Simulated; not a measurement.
# Zr6Bi6, PBE: a self-consistent calculation at fixed positions

Program: an electronic-structure code (development build), plane waves with its own PAW datasets. The cell is strained, with displaced atoms. It was generated, and needn't be a real material.

## Input

Lengths are in Å, energies in eV and positions fractional. Keys for the starting density, mixing and convergence are left out.

```yaml
crystal:
  lattice:
    - [3.835461, -0.015335, 0.009585]
    - [1.939135, -5.390848, -0.005946]
    - [-0.03559, -0.028566, -14.296452]
  atoms:
    - { symbol: Zr, position: [0.136756, 0.783656, 0.869449] }
    - { symbol: Zr, position: [0.902428, 0.126287, 0.375665] }
    - { symbol: Zr, position: [0.87391, 0.176206, 0.087154] }
    - { symbol: Zr, position: [0.063888, 0.923262, 0.598964] }
    - { symbol: Zr, position: [0.445658, 0.212748, 0.745437] }
    - { symbol: Zr, position: [0.476568, 0.83265, 0.261009] }
    - { symbol: Bi, position: [0.758013, 0.639597, 0.758642] }
    - { symbol: Bi, position: [0.299681, 0.34515, 0.238689] }
    - { symbol: Bi, position: [0.635038, 0.744216, 0.457232] }
    - { symbol: Bi, position: [0.387651, 0.255655, 0.968149] }
    - { symbol: Bi, position: [0.271455, 0.328646, 0.571359] }
    - { symbol: Bi, position: [0.630926, 0.700424, 0.036128] }
kpoints:
  mp_grid: { grid: [5, 4, 2], shift: [0.0, 0.5, 0.0] }
magnetization:
  spin_polarized: false
scf:
  occupations: { method: fermi_dirac }
  lower_state_search: "off"
hamiltonian:
  pseudopotentials: { kind: paw }
  xc: pbe
basis:
  ecutwfc: 420
```

## Result

- Free energy: -99480.5984 eV per cell, -8290.0499 eV per atom (its zero depends on the PAW datasets)
- Energy extrapolated to zero smearing: -99480.4630 eV per cell
- Valence electrons: 162
- k-points at the start of the run: 20
- Spin: not polarised

Electrons near each atom are the smooth valence density's integral over a sphere (radii in Å: Zr 1.40, Bi 1.40). The spheres may overlap, only waves up to 11 Å⁻¹ are summed, and the values aren't ionic charges.

| Atom | Electrons |
|---|---|
| Zr 1 | 10.25 |
| Zr 2 | 10.09 |
| Zr 3 | 10.33 |
| Zr 4 | 10.09 |
| Zr 5 | 10.12 |
| Zr 6 | 10.08 |
| Bi 7 | 13.28 |
| Bi 8 | 13.11 |
| Bi 9 | 13.07 |
| Bi 10 | 13.24 |
| Bi 11 | 13.12 |
| Bi 12 | 13.02 |

Long-wave Fourier components of the smooth valence density, as its integral over the cell times exp(-iG·r), in electrons:

| h k l | d, Å | Re | Im |
|---|---|---|---|
| 0 0 1 | 14.296 | 2.13 | 3.12 |
| 0 0 2 | 7.148 | 4.13 | -2.08 |
| 0 1 0 | 5.383 | 3.29 | -2.40 |
| 0 1 1 | 5.044 | -13.3 | -8.21 |
| 0 1 -1 | 5.031 | 1.10 | 2.60 |
| 0 0 3 | 4.765 | 7.38 | 0.74 |
| 0 1 2 | 4.308 | -9.16 | 4.29 |
| 0 1 -2 | 4.292 | 16.9 | -1.59 |
| 1 1 0 | 3.622 | -17.4 | -0.10 |
| 1 0 0 | 3.604 | -15.0 | -3.48 |
| 0 1 3 | 3.575 | 15.8 | -11.6 |
| 0 0 4 | 3.574 | 22.8 | -13.1 |
| 0 1 -3 | 3.561 | -4.34 | -12.2 |
| 1 1 -1 | 3.514 | 13.5 | 6.16 |

This state isn't known to be the ground state.
